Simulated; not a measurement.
# SbFeCu, PBE: a self-consistent calculation at fixed positions

Program: an electronic-structure code (development build), plane waves with its own PAW datasets. The cell is a known structure type with other elements put in, then strained and with its atoms displaced. It was generated, and needn't be a real material.

## Input

Lengths are in Å, energies in eV and positions fractional. Keys for the starting density, mixing and convergence are left out.

```yaml
crystal:
  lattice:
    - [-0.017385, 3.002995, 3.094987]
    - [3.074731, -0.016865, 3.094467]
    - [3.065286, 2.99303, -0.007421]
  atoms:
    - { symbol: Sb, position: [0.014001, 0.969594, 0.998288] }
    - { symbol: Fe, position: [0.487578, 0.502279, 0.509279] }
    - { symbol: Cu, position: [0.227708, 0.220996, 0.270615] }
kpoints:
  mp_grid: { grid: [5, 5, 5], shift: [0.5, 0.5, 0.5] }
magnetization:
  spin_polarized: false
scf:
  occupations: { method: fermi_dirac }
  lower_state_search: "off"
hamiltonian:
  pseudopotentials: { kind: paw }
  xc: pbe
basis:
  ecutwfc: 420
```

## Result

- Free energy: -17588.2162 eV per cell, -5862.7387 eV per atom (its zero depends on the PAW datasets)
- Energy extrapolated to zero smearing: -17588.0994 eV per cell
- Valence electrons: 50
- k-points at the start of the run: 63
- Spin: not polarised

Electrons near each atom are the smooth valence density's integral over a sphere (radii in Å: Sb 1.40, Fe 1.40, Cu 1.40). The spheres may overlap, only waves up to 11 Å⁻¹ are summed, and the values aren't ionic charges.

| Atom | Electrons |
|---|---|
| Sb 1 | 13.10 |
| Fe 2 | 15.30 |
| Cu 3 | 18.73 |

Long-wave Fourier components of the smooth valence density, as its integral over the cell times exp(-iG·r), in electrons:

| h k l | d, Å | Re | Im |
|---|---|---|---|
| 1 0 0 | 3.545 | -0.25 | -17.3 |
| 0 1 0 | 3.544 | 0.21 | -13.2 |
| 0 0 1 | 3.529 | -4.42 | -14.6 |
| 1 1 1 | 3.518 | -5.48 | 16.3 |
| 1 1 0 | 3.098 | 6.63 | -3.02 |
| 0 1 1 | 3.079 | 5.69 | 0.17 |
| 1 0 1 | 3.006 | 5.68 | -0.60 |
| 1 0 -1 | 2.187 | 27.2 | 3.85 |
| 1 2 1 | 2.181 | 26.5 | 6.28 |
| 1 -1 0 | 2.160 | 27.2 | -1.42 |
| 0 1 -1 | 2.160 | 26.7 | 5.22 |
| 2 1 1 | 2.155 | 26.7 | 4.85 |
| 1 1 2 | 2.142 | 27.2 | 1.06 |
| 2 1 0 | 1.864 | -7.20 | 8.46 |

This state isn't known to be the ground state.
